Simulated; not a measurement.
# As2Cu6S8, r2SCAN: a self-consistent calculation at fixed positions

Program: an electronic-structure code (development build), plane waves with its own PAW datasets. The cell matches entry 1011011 of the Crystallography Open Database, at 0.994 times its volume per atom.

## Input

Lengths are in Å, energies in eV and positions fractional. Keys for the starting density, mixing and convergence are left out.

```yaml
crystal:
  lattice:
    - [6.446464, 0.0, 0.0]
    - [0.0, 7.414431, 0.0]
    - [0.0, 0.0, 6.16705]
  atoms:
    - { symbol: As, position: [0.82, 0.0, 0.0] }
    - { symbol: As, position: [0.18, 0.5, 0.5] }
    - { symbol: Cu, position: [0.165, 0.0, 0.5] }
    - { symbol: Cu, position: [0.835, 0.5, 0.0] }
    - { symbol: Cu, position: [0.333, 0.245, 0.99] }
    - { symbol: Cu, position: [0.667, 0.255, 0.49] }
    - { symbol: Cu, position: [0.667, 0.745, 0.49] }
    - { symbol: Cu, position: [0.333, 0.755, 0.99] }
    - { symbol: S, position: [0.83, 0.0, 0.36] }
    - { symbol: S, position: [0.17, 0.5, 0.86] }
    - { symbol: S, position: [0.14, 0.0, 0.875] }
    - { symbol: S, position: [0.86, 0.5, 0.375] }
    - { symbol: S, position: [0.33, 0.255, 0.367] }
    - { symbol: S, position: [0.67, 0.245, 0.867] }
    - { symbol: S, position: [0.67, 0.755, 0.867] }
    - { symbol: S, position: [0.33, 0.745, 0.367] }
kpoints:
  mp_grid: { grid: [3, 3, 3], shift: [0.0, 0.0, 0.0] }
magnetization:
  spin_polarized: false
scf:
  occupations: { method: fermi_dirac, width: 0.0473 }
  lower_state_search: "off"
hamiltonian:
  pseudopotentials: { kind: paw }
  xc: r2scan
basis:
  ecutwfc: 500
```

## Result

- Free energy: -56767.4014 eV per cell, -3547.9626 eV per atom (its zero depends on the PAW datasets)
- Energy extrapolated to zero smearing: -56767.4010 eV per cell
- Valence electrons: 192
- k-points at the start of the run: 8
- Spin: not polarised

Electrons near each atom are the smooth valence density's integral over a sphere (radii in Å: As 1.40, Cu 1.40, S 1.32). The spheres may overlap, only waves up to 11 Å⁻¹ are summed, and the values aren't ionic charges.

| Atom | Electrons |
|---|---|
| As 1 | 14.53 |
| As 2 | 14.53 |
| Cu 3 | 18.72 |
| Cu 4 | 18.72 |
| Cu 5 | 18.76 |
| Cu 6 | 18.76 |
| Cu 7 | 18.76 |
| Cu 8 | 18.76 |
| S 9 | 5.50 |
| S 10 | 5.50 |
| S 11 | 5.52 |
| S 12 | 5.52 |
| S 13 | 5.50 |
| S 14 | 5.50 |
| S 15 | 5.50 |
| S 16 | 5.50 |

Long-wave Fourier components of the smooth valence density, as its integral over the cell times exp(-iG·r), in electrons:

| h k l | d, Å | Re | Im |
|---|---|---|---|
| 1 0 0 | 6.447 | -4.32 | 0.00 |
| 1 1 0 | 4.865 | 0.00 | -7.20 |
| 1 -1 0 | 4.865 | 0.00 | -7.20 |
| 0 1 1 | 4.741 | -6.05 | 0.00 |
| 0 1 -1 | 4.741 | -6.05 | 0.00 |
| 1 0 1 | 4.456 | 3.03 | -6.61 |
| 1 0 -1 | 4.456 | -3.03 | -6.61 |
| 1 1 1 | 3.820 | -6.71 | 0.27 |
| 1 1 -1 | 3.820 | -6.71 | -0.27 |
| 1 -1 1 | 3.820 | -6.71 | 0.27 |
| 1 -1 -1 | 3.820 | -6.71 | -0.27 |
| 0 2 0 | 3.707 | -9.41 | 0.00 |
| 2 0 0 | 3.223 | -68.3 | 0.00 |
| 1 2 0 | 3.214 | 66.0 | 0.00 |

This state isn't known to be the ground state.
